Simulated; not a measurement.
# Os2LuSi2, r2SCAN: a self-consistent calculation at fixed positions

Program: an electronic-structure code (development build), plane waves with its own PAW datasets. The cell is strained, with displaced atoms. It was generated, and needn't be a real material.

## Input

Lengths are in Å, energies in eV and positions fractional. Keys for the starting density, mixing and convergence are left out.

```yaml
crystal:
  lattice:
    - [0.008261, 4.155166, 0.016042]
    - [4.135477, 0.008261, -0.000412]
    - [2.072348, 2.063074, -4.787069]
  atoms:
    - { symbol: Os, position: [0.742275, 0.251387, 0.503352] }
    - { symbol: Os, position: [0.296094, 0.782862, 0.485031] }
    - { symbol: Lu, position: [0.983706, 0.042347, 0.98515] }
    - { symbol: Si, position: [0.390031, 0.390027, 0.232407] }
    - { symbol: Si, position: [0.62427, 0.648262, 0.745761] }
kpoints:
  mp_grid: { grid: [5, 5, 4], shift: [0.0, 0.0, 0.0] }
magnetization:
  spin_polarized: false
scf:
  occupations: { method: fermi_dirac }
  lower_state_search: "off"
hamiltonian:
  pseudopotentials: { kind: paw }
  xc: r2scan
basis:
  ecutwfc: 500
```

## Result

- Free energy: -38820.3202 eV per cell, -7764.0640 eV per atom (its zero depends on the PAW datasets)
- Energy extrapolated to zero smearing: -38820.2744 eV per cell
- Valence electrons: 65
- k-points at the start of the run: 51
- Spin: not polarised

Electrons near each atom are the smooth valence density's integral over a sphere (radii in Å: Os 1.40, Lu 1.40, Si 1.40). The spheres may overlap, only waves up to 11 Å⁻¹ are summed, and the values aren't ionic charges.

| Atom | Electrons |
|---|---|
| Os 1 | 15.18 |
| Os 2 | 15.20 |
| Lu 3 | 22.82 |
| Si 4 | 4.11 |
| Si 5 | 4.27 |

Long-wave Fourier components of the smooth valence density, as its integral over the cell times exp(-iG·r), in electrons:

| h k l | d, Å | Re | Im |
|---|---|---|---|
| 0 0 1 | 4.795 | -4.28 | 1.06 |
| 1 0 0 | 3.823 | 12.7 | 2.59 |
| 1 0 1 | 3.802 | 18.9 | 3.51 |
| 0 1 1 | 3.798 | 15.4 | -3.13 |
| 0 1 0 | 3.797 | 18.4 | -5.03 |
| 1 1 1 | 2.937 | 1.81 | 1.98 |
| 1 -1 0 | 2.925 | 0.02 | 6.53 |
| 1 0 -1 | 2.543 | 19.5 | -0.48 |
| 0 1 2 | 2.529 | 15.8 | -1.20 |
| 0 1 -1 | 2.529 | 12.8 | -5.22 |
| 1 0 2 | 2.524 | 14.7 | 4.48 |
| 1 1 0 | 2.510 | 28.9 | -5.72 |
| 1 -1 -1 | 2.503 | 29.4 | 3.40 |
| 1 1 2 | 2.499 | 29.5 | -1.90 |

This state isn't known to be the ground state.
